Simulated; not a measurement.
# OP, PBE: a self-consistent calculation at fixed positions

Program: an electronic-structure code (development build), plane waves with its own PAW datasets. The system is an isolated atom, molecule or cluster in a periodic box.

## Input

Lengths are in Å, energies in eV and positions fractional. Keys for the starting density, mixing and convergence are left out.

```yaml
crystal:
  lattice:
    - [11.091175, 0.0, 0.0]
    - [0.0, 7.03552, 0.0]
    - [0.0, 0.0, 9.886351]
  atoms:
    - { symbol: O, position: [0.659831, 0.768214, 0.5317] }
    - { symbol: P, position: [0.798116, 0.821934, 0.46416] }
kpoints:
  mp_grid: { grid: [1, 1, 1], shift: [0.0, 0.0, 0.0] }
magnetization:
  spin_polarized: false
scf:
  occupations: { method: fermi_dirac }
  lower_state_search: "off"
hamiltonian:
  pseudopotentials: { kind: paw }
  xc: pbe
basis:
  ecutwfc: 420
```

## Result

- Free energy: -1319.7765 eV per cell, -659.8883 eV per atom (its zero depends on the PAW datasets)
- Energy extrapolated to zero smearing: -1319.6641 eV per cell
- Valence electrons: 11
- k-points at the start of the run: 1
- Spin: not polarised

Electrons near each atom are the smooth valence density's integral over a sphere (radii in Å: O 0.95, P 1.39). The spheres may overlap, only waves up to 11 Å⁻¹ are summed, and the values aren't ionic charges.

| Atom | Electrons |
|---|---|
| O 1 | 5.45 |
| P 2 | 4.44 |

Long-wave Fourier components of the smooth valence density, as its integral over the cell times exp(-iG·r), in electrons:

| h k l | d, Å | Re | Im |
|---|---|---|---|
| 1 0 0 | 11.091 | -1.99 | 9.30 |
| 0 0 1 | 9.886 | -10.1 | 0.25 |
| 1 0 1 | 7.380 | 1.81 | -9.42 |
| 1 0 -1 | 7.380 | 2.10 | -7.64 |
| 0 1 0 | 7.035 | 2.35 | 9.30 |
| 1 1 0 | 5.941 | -7.72 | -0.04 |
| 1 -1 0 | 5.941 | 7.96 | 4.11 |
| 0 1 1 | 5.732 | -2.53 | -8.78 |
| 0 1 -1 | 5.732 | -1.72 | -8.36 |
| 2 0 0 | 5.546 | -5.18 | -3.13 |
| 1 1 1 | 5.092 | 8.12 | -0.26 |
| 1 1 -1 | 5.092 | 6.17 | 0.64 |
| 1 -1 1 | 5.092 | -7.89 | -3.73 |
| 1 -1 -1 | 5.092 | -6.74 | -3.99 |

This state isn't known to be the ground state.
